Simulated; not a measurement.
# Rb3Lu3O6, a composed functional: a self-consistent calculation at fixed positions

Program: an electronic-structure code (development build), plane waves with its own PAW datasets. The cell is a slab in vacuum. It was generated, and needn't be a real material.

## Input

Lengths are in Å, energies in eV and positions fractional. Keys for the starting density, mixing and convergence are left out.

```yaml
crystal:
  lattice:
    - [6.599933, 0.0, 0.0]
    - [-0.791106, -3.254872, 0.0]
    - [0.0, 0.0, 25.21836479]
  atoms:
    - { symbol: Rb, position: [0.945571, 0.446018, 0.42173441] }
    - { symbol: Rb, position: [0.869924, 0.940472, 0.54689867] }
    - { symbol: Rb, position: [0.784021, 0.420058, 0.66294405] }
    - { symbol: Lu, position: [0.452425, 0.669931, 0.36579813] }
    - { symbol: Lu, position: [0.353598, 0.180888, 0.49860984] }
    - { symbol: Lu, position: [0.323437, 0.675237, 0.61227816] }
    - { symbol: O, position: [0.687851, 0.353221, 0.33705595] }
    - { symbol: O, position: [0.588182, 0.789646, 0.45999255] }
    - { symbol: O, position: [0.533039, 0.244413, 0.5790822] }
    - { symbol: O, position: [0.26445, 0.125063, 0.39895771] }
    - { symbol: O, position: [0.202806, 0.587387, 0.52282237] }
    - { symbol: O, position: [0.144528, 0.071702, 0.63597983] }
kpoints:
  mp_grid: { grid: [3, 6, 1], shift: [0.5, 0.5, 0.0] }
magnetization:
  spin_polarized: false
scf:
  occupations: { method: cold, width: 0.0677 }
  lower_state_search: "off"
hamiltonian:
  pseudopotentials: { kind: paw }
  xc: { exchange: slater, correlation: vwn5 }
efield:
  axis: 3
  dipole_correction: true
basis:
  ecutwfc: 420
```

## Result

- Free energy: -56338.2468 eV per cell, -4694.8539 eV per atom (its zero depends on the PAW datasets)
- Energy extrapolated to zero smearing: -56338.2496 eV per cell
- Valence electrons: 138
- k-points at the start of the run: 9
- Spin: not polarised

Electrons near each atom are the smooth valence density's integral over a sphere (radii in Å: Rb 1.40, Lu 1.40, O 0.95). The spheres may overlap, only waves up to 11 Å⁻¹ are summed, and the values aren't ionic charges.

| Atom | Electrons |
|---|---|
| Rb 1 | 7.53 |
| Rb 2 | 7.54 |
| Rb 3 | 7.50 |
| Lu 4 | 22.95 |
| Lu 5 | 23.28 |
| Lu 6 | 23.19 |
| O 7 | 5.45 |
| O 8 | 5.52 |
| O 9 | 5.63 |
| O 10 | 5.62 |
| O 11 | 5.77 |
| O 12 | 5.65 |

Long-wave Fourier components of the smooth valence density, as the integral over the cell of the density times exp(-iG·r), in electrons:

| h k l | d, Å | Re | Im |
|---|---|---|---|
| 0 0 1 | 25.218 | -110 | 1.30 |
| 0 0 2 | 12.609 | 45.7 | -3.31 |
| 0 0 3 | 8.406 | 12.6 | 6.28 |
| 1 0 0 | 6.413 | -39.7 | -35.8 |
| 0 0 4 | 6.305 | -33.0 | -8.78 |
| 1 0 1 | 6.215 | 38.6 | 45.5 |
| 1 0 -1 | 6.215 | 23.7 | 20.1 |
| 1 0 2 | 5.716 | -22.7 | -36.8 |
| 1 0 -2 | 5.716 | 0.68 | -8.95 |
| 1 0 3 | 5.099 | 3.27 | 9.70 |
| 1 0 -3 | 5.099 | -18.3 | 4.93 |
| 0 0 5 | 5.044 | 14.9 | 7.99 |
| 1 0 4 | 4.496 | 8.35 | 18.8 |
| 1 0 -4 | 4.496 | 18.2 | -4.82 |

This state isn't known to be the ground state.
